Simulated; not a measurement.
# Pt2Cs4Cl12K, RPBE: a self-consistent calculation at fixed positions

Program: an electronic-structure code (development build), plane waves with its own PAW datasets. The cell is a crystal's, with a point defect. It was generated, and needn't be a real material.

## Input

Lengths are in Å, energies in eV and positions fractional. Keys for the starting density, mixing and convergence are left out.

```yaml
crystal:
  lattice:
    - [-5.202438, -0.0016, 5.204668]
    - [5.204608, 0.003965, 5.206838]
    - [0.005565, 10.414853, 0.002365]
  atoms:
    - { symbol: Pt, position: [0.99861, 0.997855, 0.002856] }
    - { symbol: Pt, position: [0.499594, 0.50504, 0.495179] }
    - { symbol: Cs, position: [0.997164, 0.498997, 0.248005] }
    - { symbol: Cs, position: [0.507869, 0.006244, 0.754489] }
    - { symbol: Cs, position: [0.001209, 0.504652, 0.748088] }
    - { symbol: Cs, position: [0.493903, 0.996036, 0.250619] }
    - { symbol: Cl, position: [0.27167, 0.72932, 0.502337] }
    - { symbol: Cl, position: [0.7731, 0.228264, 0.994681] }
    - { symbol: Cl, position: [0.005471, 0.995182, 0.224787] }
    - { symbol: Cl, position: [0.49931, 0.503801, 0.727234] }
    - { symbol: Cl, position: [0.233281, 0.768569, 0.99624] }
    - { symbol: Cl, position: [0.731822, 0.26724, 0.502724] }
    - { symbol: Cl, position: [0.004727, 0.000791, 0.770416] }
    - { symbol: Cl, position: [0.497346, 0.499587, 0.271468] }
    - { symbol: Cl, position: [0.233482, 0.233276, 0.999684] }
    - { symbol: Cl, position: [0.734039, 0.736406, 0.495422] }
    - { symbol: Cl, position: [0.261144, 0.263223, 0.504349] }
    - { symbol: Cl, position: [0.765499, 0.773973, 0.997805] }
    - { symbol: K, position: [0.53985, 0.474518, 0.98672] }
kpoints:
  mp_grid: { grid: [3, 3, 2], shift: [0.5, 0.5, 0.5] }
magnetization:
  spin_polarized: false
scf:
  occupations: { method: fermi_dirac }
  lower_state_search: "off"
hamiltonian:
  pseudopotentials: { kind: paw }
  xc: rpbe
basis:
  ecutwfc: 420
```

## Result

- Free energy: -62359.7601 eV per cell, -3282.0926 eV per atom (its zero depends on the PAW datasets)
- Energy extrapolated to zero smearing: -62359.6539 eV per cell
- Valence electrons: 165
- k-points at the start of the run: 9
- Spin: not polarised

Electrons near each atom are the smooth valence density's integral over a sphere (radii in Å: Pt 1.40, Cs 1.40, Cl 1.28, K 1.40). The spheres may overlap, only waves up to 11 Å⁻¹ are summed, and the values aren't ionic charges.

| Atom | Electrons |
|---|---|
| Pt 1 | 16.99 |
| Pt 2 | 16.91 |
| Cs 3 | 6.70 |
| Cs 4 | 6.71 |
| Cs 5 | 6.70 |
| Cs 6 | 6.70 |
| Cl 7 | 6.23 |
| Cl 8 | 6.32 |
| Cl 9 | 6.26 |
| Cl 10 | 6.26 |
| Cl 11 | 6.24 |
| Cl 12 | 6.19 |
| Cl 13 | 6.21 |
| Cl 14 | 6.28 |
| Cl 15 | 6.25 |
| Cl 16 | 6.20 |
| Cl 17 | 6.18 |
| Cl 18 | 6.28 |
| K 19 | 7.99 |

Long-wave Fourier components of the smooth valence density, as its integral over the cell times exp(-iG·r), in electrons:

| h k l | d, Å | Re | Im |
|---|---|---|---|
| 0 0 1 | 10.415 | 8.52 | 0.60 |
| 0 1 0 | 7.362 | -7.07 | -0.22 |
| 1 0 0 | 7.359 | -7.38 | 1.61 |
| 0 1 1 | 6.015 | 33.4 | -1.78 |
| 1 0 -1 | 6.011 | 32.7 | 2.25 |
| 1 0 1 | 6.009 | 31.8 | 1.59 |
| 0 1 -1 | 6.009 | 32.0 | -1.08 |
| 0 0 2 | 5.207 | 36.0 | 1.71 |
| 1 1 0 | 5.206 | 35.6 | -0.81 |
| 1 -1 0 | 5.204 | 35.3 | -1.86 |
| 1 1 1 | 4.657 | 5.94 | 0.69 |
| 1 -1 -1 | 4.657 | 6.26 | -2.62 |
| 1 1 -1 | 4.656 | 7.58 | 0.06 |
| 1 -1 1 | 4.653 | 5.98 | -3.65 |

This state isn't known to be the ground state.
